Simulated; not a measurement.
# Au3Zn2As4, r2SCAN: a self-consistent calculation at fixed positions

Program: an electronic-structure code (development build), plane waves with its own PAW datasets. The cell is disordered. It was generated, and needn't be a real material.

## Input

Lengths are in Å, energies in eV and positions fractional. Keys for the starting density, mixing and convergence are left out.

```yaml
crystal:
  lattice:
    - [6.173647, 0.147811, 0.865122]
    - [-0.315641, 5.132435, 0.233735]
    - [-0.74975, -0.188922, 6.376608]
  atoms:
    - { symbol: Au, position: [0.277479, 0.443626, 0.957223] }
    - { symbol: Au, position: [0.704317, 0.371033, 0.183114] }
    - { symbol: Au, position: [0.030133, 0.914722, 0.115269] }
    - { symbol: Zn, position: [0.751466, 0.946645, 0.470576] }
    - { symbol: Zn, position: [0.997315, 0.41101, 0.513351] }
    - { symbol: As, position: [0.476245, 0.949589, 0.000446] }
    - { symbol: As, position: [0.359276, 0.702879, 0.377103] }
    - { symbol: As, position: [0.774582, 0.650532, 0.815513] }
    - { symbol: As, position: [0.391129, 0.211873, 0.564633] }
kpoints:
  mp_grid: { grid: [3, 4, 3], shift: [0.0, 0.5, 0.0] }
magnetization:
  spin_polarized: false
scf:
  occupations: { method: fermi_dirac }
  lower_state_search: "off"
hamiltonian:
  pseudopotentials: { kind: paw }
  xc: r2scan
basis:
  ecutwfc: 500
```

## Result

- Free energy: -65596.6657 eV per cell, -7288.5184 eV per atom (its zero depends on the PAW datasets)
- Energy extrapolated to zero smearing: -65596.5966 eV per cell
- Valence electrons: 141
- k-points at the start of the run: 18
- Spin: not polarised

Electrons near each atom are the smooth valence density's integral over a sphere (radii in Å: Au 1.40, Zn 1.40, As 1.40). The spheres may overlap, only waves up to 11 Å⁻¹ are summed, and the values aren't ionic charges.

| Atom | Electrons |
|---|---|
| Au 1 | 17.65 |
| Au 2 | 17.70 |
| Au 3 | 17.65 |
| Zn 4 | 11.01 |
| Zn 5 | 10.97 |
| As 6 | 13.74 |
| As 7 | 13.79 |
| As 8 | 13.83 |
| As 9 | 13.77 |

Long-wave Fourier components of the smooth valence density, as its integral over the cell times exp(-iG·r), in electrons:

| h k l | d, Å | Re | Im |
|---|---|---|---|
| 0 0 1 | 6.420 | 11.2 | -15.0 |
| 1 0 0 | 6.231 | -10.3 | -0.17 |
| 0 1 0 | 5.144 | -7.25 | 3.09 |
| 1 0 1 | 4.522 | 2.37 | -6.05 |
| 1 0 -1 | 4.423 | -2.62 | -1.23 |
| 0 1 1 | 4.061 | 0.94 | 0.36 |
| 1 -1 0 | 4.029 | 1.19 | -2.70 |
| 0 1 -1 | 3.969 | -1.61 | 16.1 |
| 1 1 0 | 3.907 | -6.77 | 8.20 |
| 1 -1 -1 | 3.419 | 8.77 | -25.0 |
| 1 -1 1 | 3.406 | 7.39 | 1.36 |
| 1 1 1 | 3.386 | 4.30 | -38.4 |
| 1 1 -1 | 3.292 | 13.7 | 37.5 |
| 0 0 2 | 3.210 | 31.3 | -3.01 |

This state isn't known to be the ground state.
